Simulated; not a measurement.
# H18Y9, r2SCAN: a self-consistent calculation at fixed positions

Program: an electronic-structure code (development build), plane waves with its own PAW datasets. The cell is a slab in vacuum. It was generated, and needn't be a real material.

## Input

Lengths are in Å, energies in eV and positions fractional. Keys for the starting density, mixing and convergence are left out.

```yaml
crystal:
  lattice:
    - [3.676562, 0.0, 0.0]
    - [-0.021276, 3.662784, 0.0]
    - [0.0, 0.0, 33.551418]
  atoms:
    - { symbol: H, position: [0.018503, 0.378728, 0.020143] }
    - { symbol: H, position: [0.66956, 0.851516, 0.094811] }
    - { symbol: H, position: [0.082681, 0.374213, 0.170026] }
    - { symbol: H, position: [0.571046, 0.869319, 0.251812] }
    - { symbol: H, position: [0.108595, 0.474906, 0.32657] }
    - { symbol: H, position: [0.571756, 0.880037, 0.400734] }
    - { symbol: H, position: [0.084025, 0.458445, 0.489749] }
    - { symbol: H, position: [0.490976, 0.87396, 0.563102] }
    - { symbol: H, position: [0.106658, 0.402573, 0.647155] }
    - { symbol: H, position: [0.62449, 0.897477, 0.013697] }
    - { symbol: H, position: [0.166771, 0.385777, 0.09774] }
    - { symbol: H, position: [0.510231, 0.826151, 0.16923] }
    - { symbol: H, position: [0.091937, 0.48754, 0.254466] }
    - { symbol: H, position: [0.640268, 0.887446, 0.326392] }
    - { symbol: H, position: [0.059226, 0.350873, 0.402284] }
    - { symbol: H, position: [0.466309, 0.867388, 0.486566] }
    - { symbol: H, position: [0.174306, 0.333794, 0.558535] }
    - { symbol: H, position: [0.657923, 0.926346, 0.647116] }
    - { symbol: "Y", position: [0.537923, 0.334327, 0.061591] }
    - { symbol: "Y", position: [0.10983, 0.845244, 0.140239] }
    - { symbol: "Y", position: [0.615527, 0.383695, 0.214387] }
    - { symbol: "Y", position: [0.123378, 0.940845, 0.286144] }
    - { symbol: "Y", position: [0.630954, 0.438508, 0.367454] }
    - { symbol: "Y", position: [0.074447, 0.811594, 0.437554] }
    - { symbol: "Y", position: [0.529955, 0.382417, 0.516815] }
    - { symbol: "Y", position: [0.040379, 0.948557, 0.60334] }
    - { symbol: "Y", position: [0.538841, 0.370923, 0.674724] }
kpoints:
  mp_grid: { grid: [5, 5, 1], shift: [0.0, 0.0, 0.0] }
magnetization:
  spin_polarized: false
scf:
  occupations: { method: fermi_dirac }
  lower_state_search: "off"
hamiltonian:
  pseudopotentials: { kind: paw }
  xc: r2scan
basis:
  ecutwfc: 500
```

## Result

- Free energy: -35036.7892 eV per cell, -1297.6589 eV per atom (its zero depends on the PAW datasets)
- Energy extrapolated to zero smearing: -35036.6488 eV per cell
- Valence electrons: 117
- k-points at the start of the run: 13
- Spin: not polarised

Electrons near each atom are the smooth valence density's integral over a sphere (radii in Å: H 0.66, Y 1.40). The spheres may overlap, only waves up to 11 Å⁻¹ are summed, and the values aren't ionic charges.

| Atom | Electrons |
|---|---|
| H 1 | 0.60 |
| H 2 | 0.70 |
| H 3 | 0.73 |
| H 4 | 0.73 |
| H 5 | 0.69 |
| H 6 | 0.74 |
| H 7 | 0.74 |
| H 8 | 0.67 |
| H 9 | 0.74 |
| H 10 | 0.57 |
| H 11 | 0.75 |
| H 12 | 0.76 |
| H 13 | 0.73 |
| H 14 | 0.70 |
| H 15 | 0.74 |
| H 16 | 0.72 |
| H 17 | 0.72 |
| H 18 | 0.74 |
| Y 19 | 8.88 |
| Y 20 | 9.04 |
| Y 21 | 8.87 |
| Y 22 | 8.95 |
| Y 23 | 8.98 |
| Y 24 | 8.92 |
| Y 25 | 8.99 |
| Y 26 | 8.88 |
| Y 27 | 8.97 |

Long-wave Fourier components of the smooth valence density, as the integral over the cell of the density times exp(-iG·r), in electrons:

| h k l | d, Å | Re | Im |
|---|---|---|---|
| 0 0 1 | 33.551 | -27.9 | -34.4 |
| 0 0 2 | 16.776 | 2.05 | -24.1 |
| 0 0 3 | 11.184 | 4.83 | -2.61 |
| 0 0 4 | 8.388 | -9.29 | 0.56 |
| 0 0 5 | 6.710 | -2.46 | -12.2 |
| 0 0 6 | 5.592 | 2.42 | -2.85 |
| 0 0 7 | 4.793 | -4.95 | 3.85 |
| 0 0 8 | 4.194 | -1.81 | -8.63 |
| 0 0 9 | 3.728 | -5.01 | -2.34 |
| 1 0 0 | 3.676 | -6.40 | -0.95 |
| 0 1 0 | 3.663 | -5.67 | -4.20 |
| 1 0 1 | 3.655 | -3.33 | -1.44 |
| 1 0 -1 | 3.655 | -1.21 | 3.74 |
| 0 1 1 | 3.641 | 5.65 | -1.47 |

This state isn't known to be the ground state.
